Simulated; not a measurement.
# ReK2I6, r2SCAN: a self-consistent calculation at fixed positions

Program: an electronic-structure code (development build), plane waves with its own PAW datasets. The cell is a known structure type with other elements put in, at an estimated volume. It was generated, and needn't be a real material.

## Input

Lengths are in Å, energies in eV and positions fractional. Keys for the starting density, mixing and convergence are left out.

```yaml
crystal:
  lattice:
    - [0.0, 5.57827, 5.57827]
    - [5.57827, 0.0, 5.57827]
    - [5.57827, 5.57827, 0.0]
  atoms:
    - { symbol: Re, position: [0.0, 0.0, 0.0] }
    - { symbol: K, position: [0.25, 0.25, 0.25] }
    - { symbol: K, position: [0.75, 0.75, 0.75] }
    - { symbol: I, position: [0.76, 0.24, 0.24] }
    - { symbol: I, position: [0.24, 0.76, 0.24] }
    - { symbol: I, position: [0.24, 0.76, 0.76] }
    - { symbol: I, position: [0.76, 0.24, 0.76] }
    - { symbol: I, position: [0.24, 0.24, 0.76] }
    - { symbol: I, position: [0.76, 0.76, 0.24] }
kpoints:
  mp_grid: { grid: [3, 3, 3], shift: [0.0, 0.0, 0.0] }
magnetization:
  spin_polarized: false
scf:
  occupations: { method: fermi_dirac }
  lower_state_search: "off"
hamiltonian:
  pseudopotentials: { kind: paw }
  xc: r2scan
basis:
  ecutwfc: 500
```

## Result

- Free energy: -59140.0232 eV per cell, -6571.1137 eV per atom (its zero depends on the PAW datasets)
- Energy extrapolated to zero smearing: -59139.8984 eV per cell
- Valence electrons: 135
- k-points at the start of the run: 4
- Spin: not polarised

Electrons near each atom are the smooth valence density's integral over a sphere (radii in Å: Re 1.40, K 1.40, I 1.40). The spheres may overlap, only waves up to 11 Å⁻¹ are summed, and the values aren't ionic charges.

| Atom | Electrons |
|---|---|
| Re 1 | 13.53 |
| K 2 | 7.78 |
| K 3 | 7.78 |
| I 4 | 15.14 |
| I 5 | 15.14 |
| I 6 | 15.14 |
| I 7 | 15.14 |
| I 8 | 15.14 |
| I 9 | 15.14 |

Long-wave Fourier components of the smooth valence density, as the integral over the cell of the density times exp(-iG·r), in electrons:

| h k l | d, Å | Re | Im |
|---|---|---|---|
| 0 0 1 | 6.441 | 18.6 | 0.00 |
| 0 1 0 | 6.441 | 18.6 | 0.00 |
| 1 0 0 | 6.441 | 18.6 | 0.00 |
| 1 1 1 | 6.441 | 18.6 | 0.00 |
| 0 1 1 | 5.578 | 26.9 | 0.00 |
| 1 0 1 | 5.578 | 26.9 | 0.00 |
| 1 1 0 | 5.578 | 26.9 | 0.00 |
| 0 1 -1 | 3.944 | -1.87 | 0.00 |
| 1 0 -1 | 3.944 | -1.87 | 0.00 |
| 1 1 2 | 3.944 | -1.87 | 0.00 |
| 1 2 1 | 3.944 | -1.87 | 0.00 |
| 1 -1 0 | 3.944 | -1.87 | 0.00 |
| 2 1 1 | 3.944 | -1.87 | 0.00 |
| 1 1 -1 | 3.364 | 7.80 | 0.00 |

This state isn't known to be the ground state.
